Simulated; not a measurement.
# La3Sn7Ni2, LDA: a self-consistent calculation at fixed positions

Program: an electronic-structure code (development build), plane waves with its own PAW datasets. The cell is a known structure type with other elements put in, then strained and with its atoms displaced. It was generated, and needn't be a real material.

## Input

Lengths are in Å, energies in eV and positions fractional. Keys for the starting density, mixing and convergence are left out.

```yaml
crystal:
  lattice:
    - [4.521227, 0.046081, -0.103217]
    - [2.122069, -13.87688, 0.226222]
    - [0.103442, 0.09261, -4.612298]
  atoms:
    - { symbol: La, position: [0.239635, 0.631821, 0.023034] }
    - { symbol: La, position: [0.802919, 0.352398, 0.02145] }
    - { symbol: Sn, position: [0.081477, 0.810318, 0.505082] }
    - { symbol: Sn, position: [0.919319, 0.172744, 0.501108] }
    - { symbol: La, position: [0.503846, 0.002273, 0.518804] }
    - { symbol: Sn, position: [0.002839, 0.998997, 0.028995] }
    - { symbol: Sn, position: [0.293152, 0.433548, 0.511222] }
    - { symbol: Sn, position: [0.705613, 0.563791, 0.52564] }
    - { symbol: Sn, position: [0.408599, 0.199387, 0.998641] }
    - { symbol: Sn, position: [0.596074, 0.811854, 0.980094] }
    - { symbol: Ni, position: [0.358034, 0.257597, 0.48937] }
    - { symbol: Ni, position: [0.60664, 0.743448, 0.478002] }
kpoints:
  mp_grid: { grid: [4, 2, 4], shift: [0.5, 0.0, 0.5] }
magnetization:
  spin_polarized: false
scf:
  occupations: { method: fermi_dirac }
  lower_state_search: "off"
hamiltonian:
  pseudopotentials: { kind: paw }
  xc: lda
basis:
  ecutwfc: 420
```

## Result

- Free energy: -70939.0795 eV per cell, -5911.5900 eV per atom (its zero depends on the PAW datasets)
- Energy extrapolated to zero smearing: -70938.9855 eV per cell
- Valence electrons: 167
- k-points at the start of the run: 16
- Spin: not polarised

Electrons near each atom are the smooth valence density's integral over a sphere (radii in Å: La 1.40, Sn 1.40, Ni 1.38). The spheres may overlap, only waves up to 11 Å⁻¹ are summed, and the values aren't ionic charges.

| Atom | Electrons |
|---|---|
| La 1 | 8.23 |
| La 2 | 8.24 |
| Sn 3 | 12.43 |
| Sn 4 | 12.42 |
| La 5 | 8.29 |
| Sn 6 | 12.28 |
| Sn 7 | 12.42 |
| Sn 8 | 12.43 |
| Sn 9 | 12.49 |
| Sn 10 | 12.41 |
| Ni 11 | 18.00 |
| Ni 12 | 17.99 |

Long-wave Fourier components of the smooth valence density, as its integral over the cell times exp(-iG·r), in electrons:

| h k l | d, Å | Re | Im |
|---|---|---|---|
| 0 1 0 | 13.890 | 4.96 | -0.66 |
| 0 2 0 | 6.945 | -33.7 | -0.29 |
| 0 3 0 | 4.630 | -12.8 | 0.17 |
| 0 0 1 | 4.606 | -35.7 | -1.97 |
| 1 0 0 | 4.472 | -20.7 | -2.66 |
| 1 1 0 | 4.445 | -11.6 | -1.16 |
| 0 1 -1 | 4.424 | 15.3 | 0.61 |
| 0 1 1 | 4.321 | 14.1 | -2.12 |
| 1 -1 0 | 4.090 | 32.1 | 4.51 |
| 1 2 0 | 4.030 | 27.7 | 2.51 |
| 0 2 -1 | 3.910 | 16.8 | -0.71 |
| 0 2 1 | 3.771 | 16.0 | 4.54 |
| 1 -2 0 | 3.538 | 16.7 | 2.86 |
| 1 3 0 | 3.473 | 13.6 | -3.21 |

This state isn't known to be the ground state.
